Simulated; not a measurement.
# Yb2TeN2, PBE +U: a self-consistent calculation at fixed positions

Program: an electronic-structure code (development build), plane waves with its own PAW datasets. The cell is a known structure type with other elements put in, at an estimated volume. It was generated, and needn't be a real material.

## Input

Lengths are in Å, energies in eV and positions fractional. Keys for the starting density, mixing and convergence are left out.

```yaml
crystal:
  lattice:
    - [0.0, 3.9775834, 0.0]
    - [3.9775834, 0.0, 0.0]
    - [1.9887917, 1.9887917, -6.30345341]
  atoms:
    - { symbol: Yb, position: [0.344, 0.344, 0.312] }
    - { symbol: Yb, position: [0.656, 0.656, 0.688] }
    - { symbol: Te, position: [0.0, 0.0, 0.0] }
    - { symbol: "N", position: [0.25, 0.75, 0.5] }
    - { symbol: "N", position: [0.75, 0.25, 0.5] }
kpoints:
  mp_grid: { grid: [5, 5, 3], shift: [0.5, 0.5, 0.0] }
magnetization:
  spin_polarized: true
scf:
  occupations: { method: fermi_dirac }
hamiltonian:
  pseudopotentials: { kind: paw }
  xc: pbe
  hubbard: { projectors: atomic, sites: [{ species: Yb, l: f, u_eff: 6.88 }] }
basis:
  ecutwfc: 420
```

## Result

- Free energy: -35338.6973 eV per cell, -7067.7395 eV per atom (its zero depends on the PAW datasets)
- Energy extrapolated to zero smearing: -35338.6265 eV per cell
- Valence electrons: 74
- k-points at the start of the run: 24
- Spin: collinear
- Total spin moment of the cell: about -1.4 μB

Electrons near each atom are the smooth valence density's integral over a sphere (radii in Å: Yb 1.40, Te 1.40, N 1.02). The spheres may overlap, only waves up to 11 Å⁻¹ are summed, and the values aren't ionic charges. The spin moments are the program's own, from other spheres that don't overlap.

| Atom | Electrons | Spin moment, μB |
|---|---|---|
| Yb 1 | 21.98 | -0.94 |
| Yb 2 | 21.98 | -0.94 |
| Te 3 | 14.11 | 0.04 |
| N 4 | 4.71 | 0.23 |
| N 5 | 4.71 | 0.23 |

Long-wave Fourier components of the smooth valence density, as its integral over the cell times exp(-iG·r), in electrons:

| h k l | d, Å | Re | Im |
|---|---|---|---|
| 0 0 1 | 6.303 | -11.8 | 0.00 |
| 0 1 0 | 3.793 | -9.10 | 0.00 |
| 0 1 1 | 3.793 | -9.10 | 0.00 |
| 1 0 0 | 3.793 | -9.10 | 0.00 |
| 1 0 1 | 3.793 | -9.10 | 0.00 |
| 0 0 2 | 3.152 | -6.88 | 0.00 |
| 0 1 2 | 2.889 | 40.2 | 0.00 |
| 0 1 -1 | 2.889 | 40.2 | 0.00 |
| 1 0 2 | 2.889 | 40.2 | 0.00 |
| 1 0 -1 | 2.889 | 40.2 | 0.00 |
| 1 1 1 | 2.813 | 33.4 | 0.00 |
| 1 -1 0 | 2.813 | 33.5 | 0.00 |
| 1 1 0 | 2.568 | 2.82 | 0.00 |
| 1 1 2 | 2.568 | 2.82 | 0.00 |

This state isn't known to be the ground state.
